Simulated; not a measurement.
# As2Mn2O7, PBE: a self-consistent calculation at fixed positions

Program: an electronic-structure code (development build), plane waves with its own PAW datasets. The cell matches entry 2104871 of the Crystallography Open Database, at 1.040 times its volume per atom.

## Input

Lengths are in Å, energies in eV and positions fractional. Keys for the starting density, mixing and convergence are left out.

```yaml
crystal:
  lattice:
    - [3.416582, 4.435012, 0.0]
    - [3.416582, -4.435012, 0.0]
    - [1.070986, 0.0, -4.743454]
  atoms:
    - { symbol: As, position: [0.77188, 0.77188, 0.4066] }
    - { symbol: As, position: [0.22812, 0.22812, 0.5934] }
    - { symbol: Mn, position: [0.69269, 0.30731, 0.0] }
    - { symbol: Mn, position: [0.30731, 0.69269, 0.0] }
    - { symbol: O, position: [0.6069, 0.6069, 0.7208] }
    - { symbol: O, position: [0.3931, 0.3931, 0.2792] }
    - { symbol: O, position: [0.0, 0.0, 0.5] }
    - { symbol: O, position: [0.6086, 0.926, 0.2164] }
    - { symbol: O, position: [0.074, 0.3914, 0.7836] }
    - { symbol: O, position: [0.3914, 0.074, 0.7836] }
    - { symbol: O, position: [0.926, 0.6086, 0.2164] }
kpoints:
  mp_grid: { grid: [4, 4, 4], shift: [0.0, 0.0, 0.5] }
magnetization:
  spin_polarized: false
scf:
  occupations: { method: fermi_dirac }
  lower_state_search: "off"
hamiltonian:
  pseudopotentials: { kind: paw }
  xc: pbe
basis:
  ecutwfc: 420
```

## Result

- Free energy: -21472.8818 eV per cell, -1952.0802 eV per atom (its zero depends on the PAW datasets)
- Energy extrapolated to zero smearing: -21472.6272 eV per cell
- Valence electrons: 102
- k-points at the start of the run: 20
- Spin: not polarised

Electrons near each atom are the smooth valence density's integral over a sphere (radii in Å: As 1.40, Mn 1.40, O 0.95). The spheres may overlap, only waves up to 11 Å⁻¹ are summed, and the values aren't ionic charges.

| Atom | Electrons |
|---|---|
| As 1 | 16.65 |
| As 2 | 16.65 |
| Mn 3 | 14.06 |
| Mn 4 | 14.06 |
| O 5 | 5.76 |
| O 6 | 5.76 |
| O 7 | 5.92 |
| O 8 | 5.74 |
| O 9 | 5.74 |
| O 10 | 5.74 |
| O 11 | 5.74 |

Long-wave Fourier components of the smooth valence density, as its integral over the cell times exp(-iG·r), in electrons:

| h k l | d, Å | Re | Im |
|---|---|---|---|
| 0 1 0 | 5.329 | -7.52 | 0.00 |
| 1 0 0 | 5.329 | -7.52 | 0.00 |
| 0 0 1 | 4.744 | 2.07 | 0.00 |
| 1 -1 0 | 4.435 | 12.3 | 0.00 |
| 1 0 1 | 3.901 | 2.62 | 0.00 |
| 0 1 1 | 3.901 | 2.62 | 0.00 |
| 1 1 0 | 3.333 | -9.80 | 0.00 |
| 0 1 -1 | 3.269 | -28.5 | 0.00 |
| 1 0 -1 | 3.269 | -28.5 | 0.00 |
| 1 -1 1 | 3.240 | -41.1 | 0.00 |
| 1 -1 -1 | 3.240 | -41.1 | 0.00 |
| 1 1 1 | 3.063 | 43.5 | 0.00 |
| 1 -2 0 | 2.703 | 15.5 | 0.00 |
| 2 -1 0 | 2.703 | 15.5 | 0.00 |

This state isn't known to be the ground state.
